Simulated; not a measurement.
# Co3BI, r2SCAN0: a self-consistent calculation at fixed positions

Program: an electronic-structure code (development build), plane waves with its own PAW datasets. The cell is a known structure type with other elements put in, at an estimated volume. It was generated, and needn't be a real material.

## Input

Lengths are in Å, energies in eV and positions fractional. Keys for the starting density, mixing and convergence are left out.

```yaml
crystal:
  lattice:
    - [4.040996, 0.0, 0.0]
    - [0.0, 4.040996, 0.0]
    - [0.0, 0.0, 5.121944]
  atoms:
    - { symbol: Co, position: [0.5, 0.5, 0.1201] }
    - { symbol: B, position: [0.5, 0.5, 0.68] }
    - { symbol: Co, position: [0.0, 0.5, 0.5209] }
    - { symbol: Co, position: [0.5, 0.0, 0.5209] }
    - { symbol: I, position: [0.0, 0.0, 0.0] }
kpoints:
  mp_grid: { grid: [3, 3, 2], shift: [0, 0, 0] }
magnetization:
  spin_polarized: false
scf:
  occupations: { method: fermi_dirac, width: 0.0602 }
hamiltonian:
  pseudopotentials: { kind: paw }
  xc: r2scan0
basis:
  ecutwfc: 500
```

## Result

The hybrid ran on the mesh above. Its free energy and density were then corrected to a 5×5×4 mesh, by adding the change that an r2SCAN run showed between the two meshes.

- Free energy: -23061.1994 eV per cell, -4612.2399 eV per atom (its zero depends on the PAW datasets)
- Valence electrons: 71
- k-points at the start of the run: 6
- Spin: not polarised

Electrons near each atom are the smooth valence density's integral over a sphere (radii in Å: Co 1.39, B 1.15, I 1.40). The spheres may overlap, only waves up to 11 Å⁻¹ are summed, and the values aren't ionic charges.

| Atom | Electrons |
|---|---|
| Co 1 | 16.16 |
| B 2 | 2.64 |
| Co 3 | 16.37 |
| Co 4 | 16.37 |
| I 5 | 14.93 |

Long-wave Fourier components of the smooth valence density, as its integral over the cell times exp(-iG·r), in electrons:

| h k l | d, Å | Re | Im |
|---|---|---|---|
| 0 0 1 | 5.122 | -6.32 | -4.27 |
| 0 1 0 | 4.041 | -3.77 | 0.00 |
| 1 0 0 | 4.041 | -3.77 | 0.00 |
| 0 1 1 | 3.172 | 1.68 | 7.53 |
| 0 1 -1 | 3.172 | 1.68 | -7.53 |
| 1 0 1 | 3.172 | 1.68 | 7.53 |
| 1 0 -1 | 3.172 | 1.68 | -7.53 |
| 1 1 0 | 2.857 | -1.35 | 0.00 |
| 1 -1 0 | 2.857 | -1.35 | 0.00 |
| 0 0 2 | 2.561 | 31.2 | -18.2 |
| 1 1 1 | 2.495 | 38.8 | -9.93 |
| 1 1 -1 | 2.495 | 38.8 | 9.93 |
| 1 -1 1 | 2.495 | 38.8 | -9.93 |
| 1 -1 -1 | 2.495 | 38.8 | 9.93 |

This state isn't known to be the ground state.
